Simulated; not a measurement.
# Lu2Br2O2, a composed functional: a self-consistent calculation at fixed positions

Program: an electronic-structure code (development build), plane waves with its own PAW datasets. The cell is a slab in vacuum. It was generated, and needn't be a real material.

## Input

Lengths are in Å, energies in eV and positions fractional. Keys for the starting density, mixing and convergence are left out.

```yaml
crystal:
  lattice:
    - [3.832563, 0.0, 0.0]
    - [-0.098738, -3.809157, 0.0]
    - [0.0, 0.0, 16.251769]
  atoms:
    - { symbol: Lu, position: [0.714773, 0.790704, 0.18372] }
    - { symbol: Lu, position: [0.286865, 0.308832, 0.328734] }
    - { symbol: Br, position: [0.219227, 0.241309, 0.09547] }
    - { symbol: Br, position: [0.792925, 0.819247, 0.417917] }
    - { symbol: O, position: [0.227046, 0.785157, 0.26393] }
    - { symbol: O, position: [0.704652, 0.219155, 0.266839] }
kpoints:
  mp_grid: { grid: [5, 5, 1], shift: [0.0, 0.0, 0.0] }
magnetization:
  spin_polarized: false
scf:
  occupations: { method: methfessel_paxton, width: 0.0201 }
  lower_state_search: "off"
hamiltonian:
  pseudopotentials: { kind: paw }
  xc:
    exchange: { pbe: { weight: 1.0, kappa: 0.917, mu: 0.1591 } }
    correlation: lda
basis:
  ecutwfc: 420
```

## Result

- Free energy: -36199.9348 eV per cell, -6033.3225 eV per atom (its zero depends on the PAW datasets)
- Energy extrapolated to zero smearing: -36199.9348 eV per cell
- Valence electrons: 76
- k-points at the start of the run: 13
- Spin: not polarised

Electrons near each atom are the smooth valence density's integral over a sphere (radii in Å: Lu 1.40, Br 1.40, O 0.95). The spheres may overlap, only waves up to 11 Å⁻¹ are summed, and the values aren't ionic charges.

| Atom | Electrons |
|---|---|
| Lu 1 | 22.91 |
| Lu 2 | 23.26 |
| Br 3 | 6.16 |
| Br 4 | 6.17 |
| O 5 | 5.78 |
| O 6 | 5.84 |

Long-wave Fourier components of the smooth valence density, as the integral over the cell of the density times exp(-iG·r), in electrons:

| h k l | d, Å | Re | Im |
|---|---|---|---|
| 0 0 1 | 16.252 | -3.26 | -63.1 |
| 0 0 2 | 8.126 | -34.5 | 4.10 |
| 0 0 3 | 5.417 | 2.95 | 9.07 |
| 0 0 4 | 4.063 | -5.12 | -1.57 |
| 1 0 0 | 3.831 | -7.47 | -0.21 |
| 0 1 0 | 3.809 | 2.02 | 0.27 |
| 1 0 1 | 3.729 | 0.33 | 17.0 |
| 1 0 -1 | 3.729 | 0.00 | 2.16 |
| 0 1 1 | 3.709 | 4.46 | 8.08 |
| 0 1 -1 | 3.709 | 3.01 | 10.9 |
| 1 0 2 | 3.465 | 28.4 | -2.03 |
| 1 0 -2 | 3.465 | -15.3 | -1.00 |
| 0 1 2 | 3.449 | 20.9 | -9.69 |
| 0 1 -2 | 3.449 | -22.1 | 5.36 |

This state isn't known to be the ground state.
